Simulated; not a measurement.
# Se2Rb3HO8, PBE: a self-consistent calculation at fixed positions

Program: an electronic-structure code (development build), plane waves with its own PAW datasets. The cell is a known structure type with other elements put in, at an estimated volume. It was generated, and needn't be a real material.

## Input

Lengths are in Å, energies in eV and positions fractional. Keys for the starting density, mixing and convergence are left out.

```yaml
crystal:
  lattice:
    - [5.917114, 0.0, 0.0]
    - [-2.958557, 5.124375, 0.0]
    - [0.0, 0.0, 7.566212]
  atoms:
    - { symbol: Se, position: [0.3333, 0.6667, 0.27241] }
    - { symbol: Se, position: [0.6667, 0.3333, 0.72759] }
    - { symbol: Rb, position: [0.3333, 0.6667, 0.824] }
    - { symbol: Rb, position: [0.6667, 0.3333, 0.176] }
    - { symbol: Rb, position: [0.0, 0.0, 0.5] }
    - { symbol: H, position: [0.0, 0.0, 0.0] }
    - { symbol: O, position: [0.3333, 0.6667, 0.4852] }
    - { symbol: O, position: [0.6667, 0.3333, 0.5148] }
    - { symbol: O, position: [0.1842, 0.3685, 0.1965] }
    - { symbol: O, position: [0.6315, 0.8157, 0.1965] }
    - { symbol: O, position: [0.1843, 0.8158, 0.1965] }
    - { symbol: O, position: [0.3685, 0.1842, 0.8035] }
    - { symbol: O, position: [0.8157, 0.6315, 0.8035] }
    - { symbol: O, position: [0.8158, 0.1843, 0.8035] }
kpoints:
  mp_grid: { grid: [4, 4, 3], shift: [0.0, 0.0, 0.5] }
magnetization:
  spin_polarized: false
scf:
  occupations: { method: fermi_dirac }
  lower_state_search: "off"
hamiltonian:
  pseudopotentials: { kind: paw }
  xc: pbe
basis:
  ecutwfc: 420
```

## Result

- Free energy: -25287.8178 eV per cell, -1806.2727 eV per atom (its zero depends on the PAW datasets)
- Energy extrapolated to zero smearing: -25287.7777 eV per cell
- Valence electrons: 108
- k-points at the start of the run: 17
- Spin: not polarised

Electrons near each atom are the smooth valence density's integral over a sphere (radii in Å: Se 1.40, Rb 1.40, H 0.66, O 0.95). The spheres may overlap, only waves up to 11 Å⁻¹ are summed, and the values aren't ionic charges.

| Atom | Electrons |
|---|---|
| Se 1 | 18.67 |
| Se 2 | 18.67 |
| Rb 3 | 7.49 |
| Rb 4 | 7.49 |
| Rb 5 | 7.45 |
| H 6 | 0.27 |
| O 7 | 5.81 |
| O 8 | 5.81 |
| O 9 | 5.78 |
| O 10 | 5.78 |
| O 11 | 5.78 |
| O 12 | 5.78 |
| O 13 | 5.78 |
| O 14 | 5.78 |

Long-wave Fourier components of the smooth valence density, as its integral over the cell times exp(-iG·r), in electrons:

| h k l | d, Å | Re | Im |
|---|---|---|---|
| 0 0 1 | 7.566 | -4.11 | 0.00 |
| 0 1 0 | 5.124 | -16.8 | 0.00 |
| 1 0 0 | 5.124 | -16.8 | 0.00 |
| 1 -1 0 | 5.124 | -16.8 | 0.00 |
| 0 1 1 | 4.243 | 23.5 | 0.00 |
| 0 1 -1 | 4.243 | -24.6 | 0.00 |
| 1 0 1 | 4.243 | -24.6 | 0.00 |
| 1 0 -1 | 4.243 | 23.5 | 0.00 |
| 1 -1 1 | 4.243 | 23.5 | 0.00 |
| 1 -1 -1 | 4.243 | -24.6 | 0.00 |
| 0 0 2 | 3.783 | -37.2 | 0.00 |
| 0 1 2 | 3.044 | 5.66 | 0.00 |
| 0 1 -2 | 3.044 | 18.3 | 0.00 |
| 1 0 2 | 3.044 | 18.3 | 0.00 |

This state isn't known to be the ground state.
